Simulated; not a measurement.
# La4Pd2O8, PBE: a self-consistent calculation at fixed positions

Program: an electronic-structure code (development build), plane waves with its own PAW datasets. The cell is a slab in vacuum. It was generated, and needn't be a real material.

## Input

Lengths are in Å, energies in eV and positions fractional. Keys for the starting density, mixing and convergence are left out.

```yaml
crystal:
  lattice:
    - [4.229008, 0.0, 0.0]
    - [2.508214, 6.643246, 0.0]
    - [0.0, 0.0, 16.688355]
  atoms:
    - { symbol: La, position: [0.445438, 0.131057, 0.177311] }
    - { symbol: La, position: [0.531614, 0.921057, 0.389114] }
    - { symbol: La, position: [0.677303, 0.595964, 0.114784] }
    - { symbol: La, position: [0.854941, 0.36996, 0.326025] }
    - { symbol: Pd, position: [0.003844, 0.000599, 0.031266] }
    - { symbol: Pd, position: [0.150707, 0.737583, 0.259599] }
    - { symbol: O, position: [0.029541, 0.866403, 0.138524] }
    - { symbol: O, position: [0.188417, 0.64853, 0.361646] }
    - { symbol: O, position: [0.549782, 0.988987, 0.0301] }
    - { symbol: O, position: [0.661676, 0.758536, 0.251558] }
    - { symbol: O, position: [0.299697, 0.412091, 0.081902] }
    - { symbol: O, position: [0.425213, 0.210339, 0.306154] }
    - { symbol: O, position: [0.89127, 0.343884, 0.194006] }
    - { symbol: O, position: [0.94296, 0.128425, 0.414591] }
kpoints:
  mp_grid: { grid: [5, 3, 1], shift: [0.0, 0.0, 0.0] }
magnetization:
  spin_polarized: false
scf:
  occupations: { method: fermi_dirac }
  lower_state_search: "off"
hamiltonian:
  pseudopotentials: { kind: paw }
  xc: pbe
basis:
  ecutwfc: 420
```

## Result

- Free energy: -43495.7453 eV per cell, -3106.8389 eV per atom (its zero depends on the PAW datasets)
- Energy extrapolated to zero smearing: -43495.6672 eV per cell
- Valence electrons: 128
- k-points at the start of the run: 8
- Spin: not polarised

Electrons near each atom are the smooth valence density's integral over a sphere (radii in Å: La 1.40, Pd 1.40, O 0.95). The spheres may overlap, only waves up to 11 Å⁻¹ are summed, and the values aren't ionic charges.

| Atom | Electrons |
|---|---|
| La 1 | 8.34 |
| La 2 | 8.17 |
| La 3 | 8.28 |
| La 4 | 8.46 |
| Pd 5 | 17.23 |
| Pd 6 | 17.75 |
| O 7 | 5.61 |
| O 8 | 5.68 |
| O 9 | 5.53 |
| O 10 | 5.64 |
| O 11 | 5.55 |
| O 12 | 5.74 |
| O 13 | 5.77 |
| O 14 | 5.62 |

Long-wave Fourier components of the smooth valence density, as its integral over the cell times exp(-iG·r), in electrons:

| h k l | d, Å | Re | Im |
|---|---|---|---|
| 0 0 1 | 16.688 | 21.9 | -87.2 |
| 0 0 2 | 8.344 | -15.0 | -6.14 |
| 0 1 0 | 6.643 | 19.0 | 9.61 |
| 0 1 1 | 6.172 | 20.9 | -0.63 |
| 0 1 -1 | 6.172 | 1.23 | 2.72 |
| 0 0 3 | 5.563 | 20.7 | -12.9 |
| 0 1 2 | 5.197 | 21.2 | -10.2 |
| 0 1 -2 | 5.197 | 20.8 | -9.96 |
| 0 1 3 | 4.265 | 1.50 | -10.0 |
| 0 1 -3 | 4.265 | 20.9 | 13.9 |
| 0 0 4 | 4.172 | 3.32 | -16.7 |
| 1 1 0 | 4.094 | 11.3 | 5.80 |
| 1 1 1 | 3.976 | 10.5 | -0.23 |
| 1 1 -1 | 3.976 | 0.91 | 7.62 |

This state isn't known to be the ground state.
